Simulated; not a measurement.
# Pd2Ag6S4, PBE: a self-consistent calculation at fixed positions

Program: an electronic-structure code (development build), plane waves with its own PAW datasets. The cell is a known structure type with other elements put in, at an estimated volume. It was generated, and needn't be a real material.

## Input

Lengths are in Å, energies in eV and positions fractional. Keys for the starting density, mixing and convergence are left out.

```yaml
crystal:
  lattice:
    - [0.0, 4.05268, 0.0]
    - [7.639041, -2.02634, 0.0]
    - [3.191588, 0.0, -7.663525]
  atoms:
    - { symbol: Pd, position: [0.1369, 0.2738, 0.9542] }
    - { symbol: Pd, position: [0.8631, 0.7262, 0.0458] }
    - { symbol: Ag, position: [0.5903, 0.1806, 0.3615] }
    - { symbol: Ag, position: [0.4097, 0.8194, 0.6385] }
    - { symbol: S, position: [0.522, 0.044, 0.7704] }
    - { symbol: S, position: [0.478, 0.956, 0.2296] }
    - { symbol: Ag, position: [0.0566, 0.1132, 0.6005] }
    - { symbol: Ag, position: [0.9434, 0.8868, 0.3995] }
    - { symbol: S, position: [0.1945, 0.389, 0.3152] }
    - { symbol: S, position: [0.8055, 0.611, 0.6848] }
    - { symbol: Ag, position: [0.6891, 0.3782, 0.5585] }
    - { symbol: Ag, position: [0.3109, 0.6218, 0.4415] }
kpoints:
  mp_grid: { grid: [5, 3, 3], shift: [0.5, 0.0, 0.0] }
magnetization:
  spin_polarized: false
scf:
  occupations: { method: methfessel_paxton, width: 0.0361 }
  lower_state_search: "off"
hamiltonian:
  pseudopotentials: { kind: paw }
  xc: pbe
basis:
  ecutwfc: 420
```

## Result

- Free energy: -63090.8560 eV per cell, -5257.5713 eV per atom (its zero depends on the PAW datasets)
- Energy extrapolated to zero smearing: -63090.8556 eV per cell
- Valence electrons: 174
- k-points at the start of the run: 23
- Spin: not polarised

Electrons near each atom are the smooth valence density's integral over a sphere (radii in Å: Pd 1.40, Ag 1.40, S 1.32). The spheres may overlap, only waves up to 11 Å⁻¹ are summed, and the values aren't ionic charges.

| Atom | Electrons |
|---|---|
| Pd 1 | 16.82 |
| Pd 2 | 16.82 |
| Ag 3 | 18.33 |
| Ag 4 | 18.33 |
| S 5 | 5.40 |
| S 6 | 5.40 |
| Ag 7 | 18.36 |
| Ag 8 | 18.36 |
| S 9 | 5.36 |
| S 10 | 5.36 |
| Ag 11 | 18.31 |
| Ag 12 | 18.31 |

Long-wave Fourier components of the smooth valence density, as its integral over the cell times exp(-iG·r), in electrons:

| h k l | d, Å | Re | Im |
|---|---|---|---|
| 0 0 1 | 7.663 | -55.0 | 0.00 |
| 0 1 0 | 7.052 | 13.1 | 0.00 |
| 0 1 1 | 6.607 | -3.67 | 0.00 |
| 0 1 -1 | 4.412 | -10.9 | 0.00 |
| 0 1 2 | 4.091 | -4.38 | 0.00 |
| 1 0 0 | 3.895 | 4.97 | 0.00 |
| 1 -1 0 | 3.895 | 4.97 | 0.00 |
| 0 0 2 | 3.832 | 36.6 | 0.00 |
| 0 2 1 | 3.807 | -19.7 | 0.00 |
| 1 0 1 | 3.631 | 25.6 | 0.00 |
| 1 -1 -1 | 3.631 | 25.6 | 0.00 |
| 0 2 0 | 3.526 | -30.8 | 0.00 |
| 1 0 -1 | 3.332 | 10.9 | 0.00 |
| 1 -1 1 | 3.332 | 10.9 | 0.00 |

This state isn't known to be the ground state.
